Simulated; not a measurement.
# Br16Ir4Rb4, PBE: a self-consistent calculation at fixed positions

Program: an electronic-structure code (development build), plane waves with its own PAW datasets. The cell is a known structure type with other elements put in, at an estimated volume. It was generated, and needn't be a real material.

## Input

Lengths are in Å, energies in eV and positions fractional. Keys for the starting density, mixing and convergence are left out.

```yaml
crystal:
  lattice:
    - [12.642916, 0.0, 12.484106]
    - [0.0, 6.106701, 0.0]
    - [-3.799707, 0.0, 6.242053]
  atoms:
    - { symbol: Br, position: [0.05915, 0.9835, 0.26] }
    - { symbol: Br, position: [0.55915, 0.9835, 0.26] }
    - { symbol: Br, position: [0.19085, 0.4835, 0.24] }
    - { symbol: Br, position: [0.69085, 0.4835, 0.24] }
    - { symbol: Br, position: [0.44085, 0.0165, 0.74] }
    - { symbol: Br, position: [0.94085, 0.0165, 0.74] }
    - { symbol: Br, position: [0.30915, 0.5165, 0.76] }
    - { symbol: Br, position: [0.80915, 0.5165, 0.76] }
    - { symbol: Br, position: [0.08455, 0.2949, 0.8728] }
    - { symbol: Br, position: [0.58455, 0.2949, 0.8728] }
    - { symbol: Br, position: [0.16545, 0.7949, 0.6272] }
    - { symbol: Br, position: [0.66545, 0.7949, 0.6272] }
    - { symbol: Br, position: [0.41545, 0.7051, 0.1272] }
    - { symbol: Br, position: [0.91545, 0.7051, 0.1272] }
    - { symbol: Br, position: [0.33455, 0.2051, 0.3728] }
    - { symbol: Br, position: [0.83455, 0.2051, 0.3728] }
    - { symbol: Ir, position: [0.0, 0.0, 0.0], spin: 1.0 }
    - { symbol: Ir, position: [0.5, 0.0, 0.0], spin: 1.0 }
    - { symbol: Ir, position: [0.25, 0.5, 0.5], spin: 1.0 }
    - { symbol: Ir, position: [0.75, 0.5, 0.5], spin: 1.0 }
    - { symbol: Rb, position: [0.0, 0.5, 0.5] }
    - { symbol: Rb, position: [0.5, 0.5, 0.5] }
    - { symbol: Rb, position: [0.25, 0.0, 0.0] }
    - { symbol: Rb, position: [0.75, 0.0, 0.0] }
kpoints:
  mp_grid: { grid: [1, 3, 3], shift: [0.0, 0.5, 0.5] }
magnetization:
  spin_polarized: true
scf:
  occupations: { method: fermi_dirac }
hamiltonian:
  pseudopotentials: { kind: paw }
  xc: pbe
basis:
  ecutwfc: 420
```

## Result

- Free energy: -105354.5743 eV per cell, -4389.7739 eV per atom (its zero depends on the PAW datasets)
- Energy extrapolated to zero smearing: -105354.3171 eV per cell
- Valence electrons: 216
- k-points at the start of the run: 4
- Spin: collinear

Electrons near each atom are the smooth valence density's integral over a sphere (radii in Å: Br 1.40, Ir 1.40, Rb 1.40). The spheres may overlap, only waves up to 11 Å⁻¹ are summed, and the values aren't ionic charges. The spin moments are the program's own, from other spheres that don't overlap.

| Atom | Electrons | Spin moment, μB |
|---|---|---|
| Br 1 | 6.16 | 0.10 |
| Br 2 | 6.16 | 0.10 |
| Br 3 | 6.16 | 0.10 |
| Br 4 | 6.16 | 0.10 |
| Br 5 | 6.16 | 0.10 |
| Br 6 | 6.16 | 0.10 |
| Br 7 | 6.16 | 0.10 |
| Br 8 | 6.16 | 0.10 |
| Br 9 | 6.12 | 0.11 |
| Br 10 | 6.12 | 0.11 |
| Br 11 | 6.12 | 0.11 |
| Br 12 | 6.12 | 0.11 |
| Br 13 | 6.12 | 0.11 |
| Br 14 | 6.12 | 0.11 |
| Br 15 | 6.12 | 0.11 |
| Br 16 | 6.12 | 0.11 |
| Ir 17 | 15.95 | 1.02 |
| Ir 18 | 15.95 | 1.02 |
| Ir 19 | 15.95 | 1.02 |
| Ir 20 | 15.95 | 1.02 |
| Rb 21 | 7.45 | 0.01 |
| Rb 22 | 7.45 | 0.01 |
| Rb 23 | 7.45 | 0.01 |
| Rb 24 | 7.45 | 0.01 |

Long-wave Fourier components of the smooth valence density, as its integral over the cell times exp(-iG·r), in electrons:

| h k l | d, Å | Re | Im |
|---|---|---|---|
| 2 0 1 | 6.242 | 41.6 | 0.00 |
| 2 1 0 | 4.988 | 53.2 | 0.00 |
| 2 -1 0 | 4.988 | 53.2 | 0.00 |
| 2 0 -1 | 4.960 | 42.9 | 0.00 |
| 0 1 1 | 4.633 | 67.8 | 0.00 |
| 0 1 -1 | 4.633 | 67.8 | 0.00 |
| 2 1 1 | 4.365 | -6.47 | 0.00 |
| 2 -1 1 | 4.365 | 6.47 | 0.00 |
| 4 0 0 | 4.323 | 58.7 | 0.00 |
| 2 1 -1 | 3.850 | -32.6 | 0.00 |
| 2 -1 -1 | 3.850 | 32.6 | 0.00 |
| 0 0 2 | 3.556 | 35.3 | 0.00 |
| 4 1 0 | 3.528 | -20.7 | 0.00 |
| 4 -1 0 | 3.528 | 20.7 | 0.00 |

This state isn't known to be the ground state.
